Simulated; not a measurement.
# Na2O2As, a composed functional: a self-consistent calculation at fixed positions

Program: an electronic-structure code (development build), plane waves with its own PAW datasets. The cell is a known structure type with other elements put in, at an estimated volume. It was generated, and needn't be a real material.

## Input

Lengths are in Å, energies in eV and positions fractional. Keys for the starting density, mixing and convergence are left out.

```yaml
crystal:
  lattice:
    - [0.0, 3.304099, 0.0]
    - [3.304099, 0.0, 0.0]
    - [1.652049, 1.652049, -6.437813]
  atoms:
    - { symbol: Na, position: [0.325, 0.325, 0.35] }
    - { symbol: Na, position: [0.675, 0.675, 0.65] }
    - { symbol: O, position: [0.148, 0.148, 0.704] }
    - { symbol: O, position: [0.852, 0.852, 0.296] }
    - { symbol: As, position: [0.0, 0.0, 0.0] }
kpoints:
  mp_grid: { grid: [6, 6, 3], shift: [0.0, 0.0, 0.5] }
magnetization:
  spin_polarized: false
scf:
  occupations: { method: methfessel_paxton, width: 0.0414 }
  lower_state_search: "off"
hamiltonian:
  pseudopotentials: { kind: paw }
  xc: { exchange: rpw86, correlation: pbe }
basis:
  ecutwfc: 420
```

## Result

- Free energy: -9026.2999 eV per cell, -1805.2600 eV per atom (its zero depends on the PAW datasets)
- Energy extrapolated to zero smearing: -9026.2999 eV per cell
- Valence electrons: 45
- k-points at the start of the run: 34
- Spin: not polarised

Electrons near each atom are the smooth valence density's integral over a sphere (radii in Å: Na 1.40, O 0.95, As 1.40). The spheres may overlap, only waves up to 11 Å⁻¹ are summed, and the values aren't ionic charges.

| Atom | Electrons |
|---|---|
| Na 1 | 8.50 |
| Na 2 | 8.50 |
| O 3 | 5.64 |
| O 4 | 5.64 |
| As 5 | 14.19 |

Long-wave Fourier components of the smooth valence density, as its integral over the cell times exp(-iG·r), in electrons:

| h k l | d, Å | Re | Im |
|---|---|---|---|
| 0 0 1 | 6.438 | 0.47 | 0.00 |
| 0 0 2 | 3.219 | -1.80 | 0.00 |
| 0 1 0 | 3.200 | 9.73 | 0.00 |
| 0 1 1 | 3.200 | 9.73 | 0.00 |
| 1 0 0 | 3.200 | 9.73 | 0.00 |
| 1 0 1 | 3.200 | 9.73 | 0.00 |
| 0 1 2 | 2.618 | 13.8 | 0.00 |
| 0 1 -1 | 2.618 | 13.8 | 0.00 |
| 1 0 2 | 2.618 | 13.8 | 0.00 |
| 1 0 -1 | 2.618 | 13.8 | 0.00 |
| 1 1 1 | 2.336 | 27.3 | 0.00 |
| 1 -1 0 | 2.336 | 27.3 | 0.00 |
| 1 1 0 | 2.196 | -0.86 | 0.00 |
| 1 1 2 | 2.196 | -0.86 | 0.00 |

This state isn't known to be the ground state.
